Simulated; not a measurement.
# S4GeCdCu2, HSE06: a self-consistent calculation at fixed positions

Program: an electronic-structure code (development build), plane waves with its own PAW datasets. The cell is a known structure type with other elements put in, then strained and with its atoms displaced. It was generated, and needn't be a real material.

## Input

Lengths are in Å, energies in eV and positions fractional. Keys for the starting density, mixing and convergence are left out.

```yaml
crystal:
  lattice:
    - [-0.028962, 5.434799, -0.044221]
    - [5.518172, -0.028962, 0.019353]
    - [2.726014, 2.745397, -5.250515]
  atoms:
    - { symbol: S, position: [0.428041, 0.390902, 0.706494] }
    - { symbol: S, position: [0.584105, 0.149203, 0.29519] }
    - { symbol: S, position: [0.828852, 0.870186, 0.695365] }
    - { symbol: S, position: [0.124262, 0.619364, 0.244635] }
    - { symbol: Ge, position: [0.549826, 0.502016, 0.971971] }
    - { symbol: Cd, position: [0.036187, 0.034015, 0.955594] }
    - { symbol: Cu, position: [0.723434, 0.19515, 0.532184] }
    - { symbol: Cu, position: [0.298492, 0.756834, 0.481952] }
kpoints:
  mp_grid: { grid: [2, 2, 2], shift: [0, 0, 0] }
magnetization:
  spin_polarized: false
scf:
  occupations: { method: fermi_dirac }
hamiltonian:
  pseudopotentials: { kind: paw }
  xc: hse06
basis:
  ecutwfc: 420
```

## Result

The hybrid ran on the mesh above. Its free energy and density were then corrected to a 4×4×4 mesh, by adding the change that a PBE run showed between the two meshes.

- Free energy: -29414.1706 eV per cell, -3676.7713 eV per atom (its zero depends on the PAW datasets)
- Valence electrons: 96
- k-points at the start of the run: 8
- Spin: not polarised

Electrons near each atom are the smooth valence density's integral over a sphere (radii in Å: S 1.32, Ge 1.40, Cd 1.40, Cu 1.40). The spheres may overlap, only waves up to 11 Å⁻¹ are summed, and the values aren't ionic charges.

| Atom | Electrons |
|---|---|
| S 1 | 5.62 |
| S 2 | 5.60 |
| S 3 | 5.94 |
| S 4 | 5.33 |
| Ge 5 | 13.19 |
| Cd 6 | 18.76 |
| Cu 7 | 19.57 |
| Cu 8 | 18.72 |

Long-wave Fourier components of the smooth valence density, as the integral over the cell of the density times exp(-iG·r), in electrons:

| h k l | d, Å | Re | Im |
|---|---|---|---|
| 0 0 1 | 5.237 | -9.60 | 7.99 |
| 0 1 0 | 4.896 | 10.2 | -2.46 |
| 0 1 1 | 4.868 | 2.36 | 0.14 |
| 1 0 1 | 4.856 | 6.56 | -0.72 |
| 1 0 0 | 4.792 | -5.18 | 1.33 |
| 1 -1 0 | 3.892 | -5.53 | 2.36 |
| 1 1 1 | 3.852 | -4.32 | -7.32 |
| 1 -1 1 | 3.149 | 49.6 | 5.66 |
| 1 1 2 | 3.113 | 54.6 | -7.99 |
| 1 -1 -1 | 3.100 | 50.4 | -23.7 |
| 1 1 0 | 3.093 | 48.2 | 3.94 |
| 0 1 -1 | 2.960 | -7.37 | -6.26 |
| 1 0 2 | 2.959 | 6.62 | 2.52 |
| 0 1 2 | 2.941 | 2.52 | 1.97 |

This state isn't known to be the ground state.
